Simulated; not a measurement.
# LuO6RuBa2, r2SCAN: a self-consistent calculation at fixed positions

Program: an electronic-structure code (development build), plane waves with its own PAW datasets. The cell is strained, with displaced atoms. It was generated, and needn't be a real material.

## Input

Lengths are in Å, energies in eV and positions fractional. Keys for the starting density, mixing and convergence are left out.

```yaml
crystal:
  lattice:
    - [1.0e-06, 4.068143, 4.068204]
    - [4.068181, 0.0, 4.068205]
    - [4.068179, 4.068141, 3.0e-06]
  atoms:
    - { symbol: Lu, position: [0.986955, 0.013355, 0.988324] }
    - { symbol: O, position: [0.740381, 0.246066, 0.267861] }
    - { symbol: O, position: [0.270882, 0.735816, 0.251208] }
    - { symbol: O, position: [0.260434, 0.743029, 0.72076] }
    - { symbol: O, position: [0.742875, 0.245702, 0.760263] }
    - { symbol: O, position: [0.223297, 0.261803, 0.72396] }
    - { symbol: O, position: [0.742404, 0.722318, 0.279337] }
    - { symbol: Ru, position: [0.502133, 0.509053, 0.493256] }
    - { symbol: Ba, position: [0.240631, 0.255434, 0.25183] }
    - { symbol: Ba, position: [0.783419, 0.768726, 0.689885] }
kpoints:
  mp_grid: { grid: [4, 4, 4], shift: [0.0, 0.0, 0.0] }
magnetization:
  spin_polarized: false
scf:
  occupations: { method: cold, width: 0.225 }
  lower_state_search: "off"
hamiltonian:
  pseudopotentials: { kind: paw }
  xc: r2scan
basis:
  ecutwfc: 500
```

## Result

- Free energy: -35984.5588 eV per cell, -3598.4559 eV per atom (its zero depends on the PAW datasets)
- Energy extrapolated to zero smearing: -35984.5398 eV per cell
- Valence electrons: 97
- k-points at the start of the run: 36
- Spin: not polarised

Electrons near each atom are the smooth valence density's integral over a sphere (radii in Å: Lu 1.40, O 0.95, Ru 1.40, Ba 1.40). The spheres may overlap, only waves up to 11 Å⁻¹ are summed, and the values aren't ionic charges.

| Atom | Electrons |
|---|---|
| Lu 1 | 23.79 |
| O 2 | 5.76 |
| O 3 | 5.74 |
| O 4 | 5.77 |
| O 5 | 5.79 |
| O 6 | 5.76 |
| O 7 | 5.79 |
| Ru 8 | 15.93 |
| Ba 9 | 7.42 |
| Ba 10 | 7.44 |

Long-wave Fourier components of the smooth valence density, as its integral over the cell times exp(-iG·r), in electrons:

| h k l | d, Å | Re | Im |
|---|---|---|---|
| 1 1 1 | 4.697 | 8.45 | 1.87 |
| 0 1 0 | 4.697 | 7.09 | -1.26 |
| 1 0 0 | 4.697 | 8.99 | 1.86 |
| 0 0 1 | 4.697 | 2.85 | 0.58 |
| 1 1 0 | 4.068 | 31.7 | -0.42 |
| 0 1 1 | 4.068 | 31.7 | -1.59 |
| 1 0 1 | 4.068 | 30.8 | 4.44 |
| 1 2 1 | 2.877 | 23.6 | -3.56 |
| 1 0 -1 | 2.877 | 23.1 | -2.65 |
| 2 1 1 | 2.877 | 23.6 | 0.85 |
| 0 1 -1 | 2.877 | 23.1 | -6.45 |
| 1 -1 0 | 2.877 | 23.1 | 4.90 |
| 1 1 2 | 2.877 | 22.8 | 4.67 |
| 2 2 1 | 2.453 | 6.78 | 1.63 |

This state isn't known to be the ground state.
